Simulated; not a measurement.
# Sb4I2S4, a composed functional: a self-consistent calculation at fixed positions

Program: an electronic-structure code (development build), plane waves with its own PAW datasets. The cell is a known structure type with other elements put in, then strained and with its atoms displaced. It was generated, and needn't be a real material.

## Input

Lengths are in Å, energies in eV and positions fractional. Keys for the starting density, mixing and convergence are left out.

```yaml
crystal:
  lattice:
    - [0.007063, 4.21174, 0.03392]
    - [5.757301, -2.09628, -0.016964]
    - [-0.047005, 2.008999, -12.085515]
  atoms:
    - { symbol: Sb, position: [0.920057, 0.715863, 0.825888] }
    - { symbol: Sb, position: [0.06957, 0.278804, 0.163446] }
    - { symbol: Sb, position: [0.763892, 0.205078, 0.603852] }
    - { symbol: Sb, position: [0.193728, 0.779499, 0.383215] }
    - { symbol: I, position: [0.405021, 0.788439, 0.992258] }
    - { symbol: I, position: [0.60912, 0.223302, 0.017653] }
    - { symbol: S, position: [0.242624, 0.180011, 0.758751] }
    - { symbol: S, position: [0.753029, 0.798207, 0.243081] }
    - { symbol: S, position: [0.557215, 0.759149, 0.594193] }
    - { symbol: S, position: [0.398932, 0.217774, 0.408425] }
kpoints:
  mp_grid: { grid: [4, 2, 1], shift: [0, 0, 0] }
magnetization:
  spin_polarized: false
scf:
  occupations: { method: methfessel_paxton, width: 0.0874 }
hamiltonian:
  pseudopotentials: { kind: paw }
  xc:
    exchange: pbe
    correlation: pbe
    exx: { coeff: 0.191, omega: 0.269 }
basis:
  ecutwfc: 420
```

## Result

The hybrid ran on the mesh above. Its free energy and density were then corrected to a 5×3×2 mesh, by adding the change that a PBE run showed between the two meshes.

- Free energy: -44588.4056 eV per cell, -4458.8406 eV per atom (its zero depends on the PAW datasets)
- Valence electrons: 118
- k-points at the start of the run: 6
- Spin: not polarised

Electrons near each atom are the smooth valence density's integral over a sphere (radii in Å: Sb 1.40, I 1.40, S 1.32). The spheres may overlap, only waves up to 11 Å⁻¹ are summed, and the values aren't ionic charges.

| Atom | Electrons |
|---|---|
| Sb 1 | 12.79 |
| Sb 2 | 12.90 |
| Sb 3 | 12.75 |
| Sb 4 | 12.79 |
| I 5 | 15.21 |
| I 6 | 15.26 |
| S 7 | 5.14 |
| S 8 | 5.16 |
| S 9 | 5.11 |
| S 10 | 5.14 |

Long-wave Fourier components of the smooth valence density, as its integral over the cell times exp(-iG·r), in electrons:

| h k l | d, Å | Re | Im |
|---|---|---|---|
| 0 0 1 | 12.101 | 15.5 | -1.36 |
| 0 0 2 | 6.051 | 14.2 | -2.29 |
| 0 1 0 | 5.761 | 11.4 | 0.33 |
| 0 1 -1 | 5.210 | 2.49 | -0.83 |
| 0 1 1 | 5.193 | -6.32 | -0.28 |
| 0 1 -2 | 4.181 | 40.8 | -2.37 |
| 0 1 2 | 4.164 | -28.9 | -3.66 |
| 0 0 3 | 4.034 | 13.2 | -3.20 |
| 1 0 0 | 3.918 | -2.23 | 1.18 |
| 1 -1 0 | 3.908 | -21.6 | -1.51 |
| 1 0 1 | 3.897 | -22.8 | -0.99 |
| 1 -1 1 | 3.891 | 6.49 | 2.33 |
| 1 0 -1 | 3.578 | 5.91 | 1.95 |
| 1 -1 -1 | 3.568 | -11.2 | 0.98 |

This state isn't known to be the ground state.
